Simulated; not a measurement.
# Se4Nb2Na2, PBE: a self-consistent calculation at fixed positions

Program: an electronic-structure code (development build), plane waves with its own PAW datasets. The cell is a slab in vacuum. It was generated, and needn't be a real material.

## Input

Lengths are in Å, energies in eV and positions fractional. Keys for the starting density, mixing and convergence are left out.

```yaml
crystal:
  lattice:
    - [15.397447, 0.0, 0.0]
    - [-0.074538, -6.070173, 0.0]
    - [0.0, 0.0, 14.537577]
  atoms:
    - { symbol: Se, position: [0.140763, 0.079046, 0.051464] }
    - { symbol: Se, position: [0.649665, 0.432232, 0.053717] }
    - { symbol: Se, position: [0.357347, 0.100816, 0.052217] }
    - { symbol: Se, position: [0.846758, 0.38533, 0.05716] }
    - { symbol: Nb, position: [0.243865, 0.736181, 0.061361], spin: 1.0 }
    - { symbol: Nb, position: [0.765408, 0.756469, 0.06284], spin: 1.0 }
    - { symbol: Na, position: [0.999514, 0.708774, 0.068629] }
    - { symbol: Na, position: [0.497369, 0.70039, 0.073232] }
kpoints:
  mp_grid: { grid: [2, 3, 1], shift: [0.0, 0.5, 0.0] }
magnetization:
  spin_polarized: true
scf:
  occupations: { method: fermi_dirac }
hamiltonian:
  pseudopotentials: { kind: paw }
  xc: pbe
basis:
  ecutwfc: 420
```

## Result

- Free energy: -33948.0871 eV per cell, -4243.5109 eV per atom (its zero depends on the PAW datasets)
- Energy extrapolated to zero smearing: -33947.9474 eV per cell
- Valence electrons: 108
- k-points at the start of the run: 4
- Spin: collinear
- Total spin moment of the cell: about 4.1 μB

Electrons near each atom are the smooth valence density's integral over a sphere (radii in Å: Se 1.40, Nb 1.40, Na 1.40). The spheres may overlap, only waves up to 11 Å⁻¹ are summed, and the values aren't ionic charges. The spin moments are the program's own, from other spheres that don't overlap.

| Atom | Electrons | Spin moment, μB |
|---|---|---|
| Se 1 | 14.81 | -0.22 |
| Se 2 | 14.85 | -0.21 |
| Se 3 | 14.75 | -0.29 |
| Se 4 | 14.85 | -0.19 |
| Nb 5 | 10.96 | 1.66 |
| Nb 6 | 11.02 | 1.52 |
| Na 7 | 8.16 | 0.01 |
| Na 8 | 8.15 | 0.00 |

Long-wave Fourier components of the smooth valence density, as the integral over the cell of the density times exp(-iG·r), in electrons:

| h k l | d, Å | Re | Im |
|---|---|---|---|
| 1 0 0 | 15.396 | 1.53 | 0.98 |
| 0 0 1 | 14.538 | 98.4 | -37.8 |
| 1 0 1 | 10.570 | 2.35 | 0.20 |
| 1 0 -1 | 10.570 | 0.47 | 1.19 |
| 2 0 0 | 7.698 | -22.2 | 1.32 |
| 0 0 2 | 7.269 | 73.0 | -65.8 |
| 2 0 1 | 6.803 | -19.5 | 7.65 |
| 2 0 -1 | 6.803 | -21.3 | -5.58 |
| 1 0 2 | 6.573 | 2.64 | -0.94 |
| 1 0 -2 | 6.573 | -0.41 | 0.82 |
| 0 1 0 | 6.070 | -4.58 | 5.40 |
| 1 -1 0 | 5.671 | 1.95 | -37.9 |
| 1 1 0 | 5.624 | 3.38 | -36.6 |
| 0 1 1 | 5.601 | 0.27 | 6.42 |

This state isn't known to be the ground state.
